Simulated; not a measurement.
# HgAuTm, PBE: a self-consistent calculation at fixed positions

Program: an electronic-structure code (development build), plane waves with its own PAW datasets. The cell is a known structure type with other elements put in, then strained and with its atoms displaced. It was generated, and needn't be a real material.

## Input

Lengths are in Å, energies in eV and positions fractional. Keys for the starting density, mixing and convergence are left out.

```yaml
crystal:
  lattice:
    - [-0.04231, 3.268085, 3.277911]
    - [3.26082, 0.001893, 3.233708]
    - [3.221419, 3.184481, 0.041294]
  atoms:
    - { symbol: Hg, position: [0.990517, 0.019672, 0.990448] }
    - { symbol: Au, position: [0.235823, 0.267614, 0.261759] }
    - { symbol: Tm, position: [0.548681, 0.478064, 0.522137] }
kpoints:
  mp_grid: { grid: [5, 5, 5], shift: [0.5, 0.0, 0.0] }
magnetization:
  spin_polarized: false
scf:
  occupations: { method: fermi_dirac }
  lower_state_search: "off"
hamiltonian:
  pseudopotentials: { kind: paw }
  xc: pbe
basis:
  ecutwfc: 420
```

## Result

- Free energy: -39875.1461 eV per cell, -13291.7154 eV per atom (its zero depends on the PAW datasets)
- Energy extrapolated to zero smearing: -39874.9647 eV per cell
- Valence electrons: 62
- k-points at the start of the run: 63
- Spin: not polarised

Electrons near each atom are the smooth valence density's integral over a sphere (radii in Å: Hg 1.40, Au 1.40, Tm 1.40). The spheres may overlap, only waves up to 11 Å⁻¹ are summed, and the values aren't ionic charges.

| Atom | Electrons |
|---|---|
| Hg 1 | 18.77 |
| Au 2 | 18.12 |
| Tm 3 | 21.00 |

Long-wave Fourier components of the smooth valence density, as its integral over the cell times exp(-iG·r), in electrons:

| h k l | d, Å | Re | Im |
|---|---|---|---|
| 1 0 0 | 3.808 | -0.95 | -7.64 |
| 1 1 1 | 3.742 | -0.92 | 19.0 |
| 0 1 0 | 3.739 | -4.53 | -17.9 |
| 0 0 1 | 3.679 | -3.91 | -10.3 |
| 0 1 1 | 3.261 | 17.5 | 1.42 |
| 1 1 0 | 3.234 | 17.0 | -3.32 |
| 1 0 1 | 3.224 | 15.5 | -5.67 |
| 1 -1 0 | 2.322 | 30.0 | -2.22 |
| 2 1 1 | 2.314 | 29.1 | -7.16 |
| 1 0 -1 | 2.297 | 31.0 | -0.79 |
| 1 2 1 | 2.296 | 30.9 | -5.20 |
| 1 1 2 | 2.264 | 29.4 | -6.54 |
| 0 1 -1 | 2.254 | 30.0 | 1.56 |
| 1 -1 -1 | 1.982 | -5.33 | 11.0 |

This state isn't known to be the ground state.
